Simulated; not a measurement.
# Sr3V2O7, a composed functional: a self-consistent calculation at fixed positions

Program: an electronic-structure code (development build), plane waves with its own PAW datasets. The cell is strained, with displaced atoms. It was generated, and needn't be a real material.

## Input

Lengths are in Å, energies in eV and positions fractional. Keys for the starting density, mixing and convergence are left out.

```yaml
crystal:
  lattice:
    - [-0.028638, 3.846405, 0.049771]
    - [3.817612, -0.028638, -0.025465]
    - [1.961689, 1.77754, -10.067377]
  atoms:
    - { symbol: Sr, position: [0.49307, 0.481125, 0.001929] }
    - { symbol: Sr, position: [0.311718, 0.337698, 0.358225] }
    - { symbol: Sr, position: [0.705905, 0.675531, 0.633579] }
    - { symbol: V, position: [0.128274, 0.098676, 0.798159] }
    - { symbol: V, position: [0.871552, 0.880499, 0.199152] }
    - { symbol: O, position: [0.010574, 0.002096, 0.98712] }
    - { symbol: O, position: [0.198674, 0.202615, 0.605099] }
    - { symbol: O, position: [0.791419, 0.765674, 0.397374] }
    - { symbol: O, position: [0.618874, 0.063015, 0.811563] }
    - { symbol: O, position: [0.072257, 0.609114, 0.815022] }
    - { symbol: O, position: [0.398997, 0.867869, 0.190422] }
    - { symbol: O, position: [0.88769, 0.398119, 0.192584] }
kpoints:
  mp_grid: { grid: [5, 5, 2], shift: [0.0, 0.5, 0.0] }
magnetization:
  spin_polarized: false
scf:
  occupations: { method: fermi_dirac }
  lower_state_search: "off"
hamiltonian:
  pseudopotentials: { kind: paw }
  xc:
    exchange: { pbe: { weight: 1.0, kappa: 1.175, mu: 0.164 } }
    correlation: pbe
basis:
  ecutwfc: 420
```

## Result

- Free energy: -20292.7601 eV per cell, -1691.0633 eV per atom (its zero depends on the PAW datasets)
- Energy extrapolated to zero smearing: -20292.6792 eV per cell
- Valence electrons: 98
- k-points at the start of the run: 26
- Spin: not polarised

Electrons near each atom are the smooth valence density's integral over a sphere (radii in Å: Sr 1.40, V 1.40, O 0.95). The spheres may overlap, only waves up to 11 Å⁻¹ are summed, and the values aren't ionic charges.

| Atom | Electrons |
|---|---|
| Sr 1 | 8.10 |
| Sr 2 | 8.20 |
| Sr 3 | 8.17 |
| V 4 | 13.53 |
| V 5 | 13.35 |
| O 6 | 5.67 |
| O 7 | 5.64 |
| O 8 | 5.64 |
| O 9 | 5.73 |
| O 10 | 5.74 |
| O 11 | 5.76 |
| O 12 | 5.76 |

Long-wave Fourier components of the smooth valence density, as its integral over the cell times exp(-iG·r), in electrons:

| h k l | d, Å | Re | Im |
|---|---|---|---|
| 0 0 1 | 10.076 | 10.1 | 0.06 |
| 0 0 2 | 5.038 | -19.9 | 0.76 |
| 1 0 0 | 3.795 | 11.9 | 1.26 |
| 0 1 1 | 3.759 | 14.9 | 3.54 |
| 1 0 1 | 3.759 | 13.1 | 1.67 |
| 0 1 0 | 3.741 | 10.1 | 2.61 |
| 1 0 -1 | 3.375 | -5.85 | -2.47 |
| 0 0 3 | 3.359 | -8.95 | 2.01 |
| 0 1 2 | 3.337 | -4.27 | -1.30 |
| 1 0 2 | 3.301 | -1.74 | -0.14 |
| 0 1 -1 | 3.300 | -3.26 | -3.43 |
| 1 0 -2 | 2.819 | -14.1 | -1.67 |
| 0 1 3 | 2.790 | -14.4 | -2.86 |
| 0 1 -2 | 2.754 | -13.1 | -2.22 |

This state isn't known to be the ground state.
